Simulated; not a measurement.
# CdF2, a composed functional: a self-consistent calculation at fixed positions

Program: an electronic-structure code (development build), plane waves with its own PAW datasets. The cell matches entry 9009006 of the Crystallography Open Database, at 1.037 times its volume per atom.

## Input

Lengths are in Å, energies in eV and positions fractional. Keys for the starting density, mixing and convergence are left out.

```yaml
crystal:
  lattice:
    - [0.0, 2.726576, 2.726576]
    - [2.726576, 0.0, 2.726576]
    - [2.726576, 2.726576, 0.0]
  atoms:
    - { symbol: Cd, position: [0.0, 0.0, 0.0] }
    - { symbol: F, position: [0.25, 0.25, 0.25] }
    - { symbol: F, position: [0.75, 0.75, 0.75] }
kpoints:
  mp_grid: { grid: [3, 3, 3], shift: [0, 0, 0] }
magnetization:
  spin_polarized: false
scf:
  occupations: { method: fermi_dirac }
hamiltonian:
  pseudopotentials: { kind: paw }
  xc: { exchange: pbesol, correlation: pbesol, exx: { coeff: 0.106 } }
basis:
  ecutwfc: 420
```

## Result

The hybrid ran on the mesh above. Its free energy and density were then corrected to a 6×6×6 mesh, by adding the change that a PBEsol run showed between the two meshes.

- Free energy: -9797.5034 eV per cell, -3265.8345 eV per atom (its zero depends on the PAW datasets)
- Valence electrons: 34
- k-points at the start of the run: 4
- Spin: not polarised

Electrons near each atom are the smooth valence density's integral over a sphere (radii in Å: Cd 1.40, F 0.96). The spheres may overlap, only waves up to 11 Å⁻¹ are summed, and the values aren't ionic charges.

| Atom | Electrons |
|---|---|
| Cd 1 | 18.48 |
| F 2 | 6.69 |
| F 3 | 6.69 |

Long-wave Fourier components of the smooth valence density, as its integral over the cell times exp(-iG·r), in electrons:

| h k l | d, Å | Re | Im |
|---|---|---|---|
| 0 0 1 | 3.148 | 13.9 | 0.00 |
| 0 1 0 | 3.148 | 13.9 | 0.00 |
| 1 0 0 | 3.148 | 13.9 | 0.00 |
| 1 1 1 | 3.148 | 13.9 | 0.00 |
| 0 1 1 | 2.727 | 2.17 | 0.00 |
| 1 0 1 | 2.727 | 2.17 | 0.00 |
| 1 1 0 | 2.727 | 2.17 | 0.00 |
| 0 1 -1 | 1.928 | 16.6 | 0.00 |
| 1 0 -1 | 1.928 | 16.6 | 0.00 |
| 1 1 2 | 1.928 | 16.6 | 0.00 |
| 1 2 1 | 1.928 | 16.6 | 0.00 |
| 1 -1 0 | 1.928 | 16.6 | 0.00 |
| 2 1 1 | 1.928 | 16.6 | 0.00 |
| 0 1 2 | 1.644 | 7.05 | 0.00 |

This state isn't known to be the ground state.
